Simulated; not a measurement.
# SnMn3N, PBE0: a self-consistent calculation at fixed positions

Program: an electronic-structure code (development build), plane waves with its own PAW datasets. The cell matches entry 1009050 of the Crystallography Open Database, at 0.985 times its volume per atom.

## Input

Lengths are in Å, energies in eV and positions fractional. Keys for the starting density, mixing and convergence are left out.

```yaml
crystal:
  lattice:
    - [4.039946, 0.0, 0.0]
    - [0.0, 4.039946, 0.0]
    - [0.0, 0.0, 4.039946]
  atoms:
    - { symbol: Sn, position: [0.0, 0.0, 0.0] }
    - { symbol: Mn, position: [0.0, 0.5, 0.5], spin: 4.5 }
    - { symbol: Mn, position: [0.5, 0.0, 0.5], spin: 4.5 }
    - { symbol: Mn, position: [0.5, 0.5, 0.0], spin: 4.5 }
    - { symbol: "N", position: [0.5, 0.5, 0.5] }
kpoints:
  mp_grid: { grid: [3, 3, 3], shift: [0, 0, 0] }
magnetization:
  spin_polarized: true
scf:
  occupations: { method: fermi_dirac }
hamiltonian:
  pseudopotentials: { kind: paw }
  xc: pbe0
basis:
  ecutwfc: 420
```

## Result

The hybrid ran on the mesh above. Its free energy and density were then corrected to a 5×5×5 mesh, by adding the change that a PBE run showed between the two meshes.

- Free energy: -18106.8505 eV per cell, -3621.3701 eV per atom (its zero depends on the PAW datasets)
- Valence electrons: 64
- Spin: collinear
- Total spin moment of the cell: about 4.1 μB

Electrons near each atom are the smooth valence density's integral over a sphere (radii in Å: Sn 1.40, Mn 1.40, N 1.02). The spheres may overlap, only waves up to 11 Å⁻¹ are summed, and the values aren't ionic charges. The spin moments are the program's own, from other spheres that don't overlap.

| Atom | Electrons | Spin moment, μB |
|---|---|---|
| Sn 1 | 12.58 | -0.08 |
| Mn 2 | 14.68 | -3.40 |
| Mn 3 | 14.62 | 3.52 |
| Mn 4 | 14.62 | 3.52 |
| N 5 | 5.12 | -0.02 |

Long-wave Fourier components of the smooth valence density, as its integral over the cell times exp(-iG·r), in electrons:

| h k l | d, Å | Re | Im |
|---|---|---|---|
| 0 0 1 | 4.040 | -5.92 | 0.00 |
| 0 1 0 | 4.040 | -5.92 | 0.00 |
| 1 0 0 | 4.040 | -5.82 | 0.00 |
| 0 1 1 | 2.857 | 1.07 | 0.00 |
| 0 1 -1 | 2.857 | 1.07 | 0.00 |
| 1 0 1 | 2.857 | 1.06 | 0.00 |
| 1 0 -1 | 2.857 | 1.06 | 0.00 |
| 1 1 0 | 2.857 | 1.06 | 0.00 |
| 1 -1 0 | 2.857 | 1.06 | 0.00 |
| 1 1 1 | 2.333 | 29.6 | 0.00 |
| 1 1 -1 | 2.333 | 29.6 | 0.00 |
| 1 -1 1 | 2.333 | 29.6 | 0.00 |
| 1 -1 -1 | 2.333 | 29.6 | 0.00 |
| 0 0 2 | 2.020 | 30.2 | 0.00 |

This state isn't known to be the ground state.
